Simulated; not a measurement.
# Cd10C4, r2SCAN: a self-consistent calculation at fixed positions

Program: an electronic-structure code (development build), plane waves with its own PAW datasets. The cell is a known structure type with other elements put in, then strained and with its atoms displaced. It was generated, and needn't be a real material.

## Input

Lengths are in Å, energies in eV and positions fractional. Keys for the starting density, mixing and convergence are left out.

```yaml
crystal:
  lattice:
    - [-0.012717, 5.718871, 0.092454]
    - [6.964734, -2.875618, 0.007559]
    - [0.769674, -0.103712, -6.169778]
  atoms:
    - { symbol: Cd, position: [0.13971, 0.173762, 0.570956] }
    - { symbol: Cd, position: [0.970315, 0.790266, 0.938736] }
    - { symbol: Cd, position: [0.832555, 0.7828, 0.424267] }
    - { symbol: Cd, position: [0.010097, 0.191368, 0.055697] }
    - { symbol: Cd, position: [0.786528, 0.436321, 0.695633] }
    - { symbol: Cd, position: [0.350534, 0.540801, 0.78737] }
    - { symbol: Cd, position: [0.18274, 0.56655, 0.298929] }
    - { symbol: Cd, position: [0.603302, 0.421914, 0.216038] }
    - { symbol: Cd, position: [0.565377, 0.983987, 0.757918] }
    - { symbol: Cd, position: [0.425748, 0.018983, 0.253293] }
    - { symbol: C, position: [0.407534, 0.237797, 0.921144] }
    - { symbol: C, position: [0.23136, 0.78343, 0.569576] }
    - { symbol: C, position: [0.586068, 0.76806, 0.079469] }
    - { symbol: C, position: [0.826716, 0.226591, 0.43229] }
kpoints:
  mp_grid: { grid: [4, 3, 3], shift: [0.5, 0.5, 0.0] }
magnetization:
  spin_polarized: false
scf:
  occupations: { method: fermi_dirac, width: 0.0189 }
  lower_state_search: "off"
hamiltonian:
  pseudopotentials: { kind: paw }
  xc: r2scan
basis:
  ecutwfc: 500
```

## Result

- Free energy: -83673.4273 eV per cell, -5976.6734 eV per atom (its zero depends on the PAW datasets)
- Energy extrapolated to zero smearing: -83673.4244 eV per cell
- Valence electrons: 216
- k-points at the start of the run: 18
- Spin: not polarised

Electrons near each atom are the smooth valence density's integral over a sphere (radii in Å: Cd 1.40, C 1.06). The spheres may overlap, only waves up to 11 Å⁻¹ are summed, and the values aren't ionic charges.

| Atom | Electrons |
|---|---|
| Cd 1 | 18.84 |
| Cd 2 | 18.73 |
| Cd 3 | 18.74 |
| Cd 4 | 18.73 |
| Cd 5 | 18.76 |
| Cd 6 | 18.76 |
| Cd 7 | 18.73 |
| Cd 8 | 18.77 |
| Cd 9 | 18.74 |
| Cd 10 | 18.72 |
| C 11 | 3.43 |
| C 12 | 3.43 |
| C 13 | 3.38 |
| C 14 | 3.46 |

Long-wave Fourier components of the smooth valence density, as its integral over the cell times exp(-iG·r), in electrons:

| h k l | d, Å | Re | Im |
|---|---|---|---|
| 0 1 0 | 6.912 | -5.72 | -1.74 |
| 0 0 1 | 6.173 | -1.80 | -0.17 |
| 1 -1 0 | 5.284 | 5.95 | -3.73 |
| 1 0 0 | 5.282 | 5.76 | 0.05 |
| 0 1 1 | 4.895 | 2.46 | -1.19 |
| 0 1 -1 | 4.359 | 2.36 | -1.22 |
| 1 -1 -1 | 4.171 | 13.9 | 1.98 |
| 1 0 1 | 4.041 | -7.27 | 0.31 |
| 1 0 -1 | 3.985 | 4.42 | -1.44 |
| 1 -1 1 | 3.874 | -10.7 | 3.81 |
| 1 -2 0 | 3.588 | -15.3 | 3.55 |
| 1 1 0 | 3.586 | -8.96 | 2.35 |
| 0 2 0 | 3.456 | 13.6 | -4.30 |
| 1 -2 -1 | 3.264 | -14.1 | 3.44 |

This state isn't known to be the ground state.
